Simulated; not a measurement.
# SrIrF6, r2SCAN: a self-consistent calculation at fixed positions

Program: an electronic-structure code (development build), plane waves with its own PAW datasets. The cell is a known structure type with other elements put in, then strained and with its atoms displaced. It was generated, and needn't be a real material.

## Input

Lengths are in Å, energies in eV and positions fractional. Keys for the starting density, mixing and convergence are left out.

```yaml
crystal:
  lattice:
    - [3.725392, 2.182419, 2.255626]
    - [-3.545402, 1.942516, 2.189495]
    - [-0.117767, -4.243164, 2.33138]
  atoms:
    - { symbol: Sr, position: [0.481403, 0.510982, 0.494275] }
    - { symbol: Ir, position: [0.007312, 0.994813, 0.993525] }
    - { symbol: F, position: [0.28249, 0.902986, 0.27809] }
    - { symbol: F, position: [0.279915, 0.262389, 0.907114] }
    - { symbol: F, position: [0.93332, 0.272737, 0.280199] }
    - { symbol: F, position: [0.718873, 0.095724, 0.713793] }
    - { symbol: F, position: [0.090778, 0.729485, 0.737082] }
    - { symbol: F, position: [0.719633, 0.729561, 0.071643] }
kpoints:
  mp_grid: { grid: [4, 4, 4], shift: [0.5, 0.5, 0.5] }
magnetization:
  spin_polarized: false
scf:
  occupations: { method: fermi_dirac }
  lower_state_search: "off"
hamiltonian:
  pseudopotentials: { kind: paw }
  xc: r2scan
basis:
  ecutwfc: 500
```

## Result

- Free energy: -20365.0246 eV per cell, -2545.6281 eV per atom (its zero depends on the PAW datasets)
- Energy extrapolated to zero smearing: -20364.9169 eV per cell
- Valence electrons: 69
- k-points at the start of the run: 32
- Spin: not polarised

Electrons near each atom are the smooth valence density's integral over a sphere (radii in Å: Sr 1.40, Ir 1.40, F 0.96). The spheres may overlap, only waves up to 11 Å⁻¹ are summed, and the values aren't ionic charges.

| Atom | Electrons |
|---|---|
| Sr 1 | 7.91 |
| Ir 2 | 17.65 |
| F 3 | 6.82 |
| F 4 | 6.86 |
| F 5 | 6.79 |
| F 6 | 6.78 |
| F 7 | 6.86 |
| F 8 | 6.84 |

Long-wave Fourier components of the smooth valence density, as its integral over the cell times exp(-iG·r), in electrons:

| h k l | d, Å | Re | Im |
|---|---|---|---|
| 0 0 1 | 4.694 | 13.1 | 1.04 |
| 1 0 0 | 4.679 | 12.6 | -2.20 |
| 0 1 0 | 4.463 | 13.6 | 0.85 |
| 1 0 -1 | 3.741 | 14.4 | -0.19 |
| 1 -1 0 | 3.629 | 13.0 | 0.46 |
| 0 1 -1 | 3.532 | 12.9 | 0.36 |
| 1 0 1 | 3.006 | 11.5 | 0.17 |
| 0 1 1 | 3.001 | 12.4 | 1.75 |
| 1 1 0 | 2.938 | 11.7 | -0.52 |
| 1 -1 -1 | 2.922 | 15.0 | -2.81 |
| 1 -1 1 | 2.823 | 18.2 | -2.13 |
| 1 1 -1 | 2.815 | 15.6 | -0.75 |
| 0 0 2 | 2.347 | -2.11 | 2.02 |
| 2 0 0 | 2.340 | -1.61 | -0.67 |

This state isn't known to be the ground state.
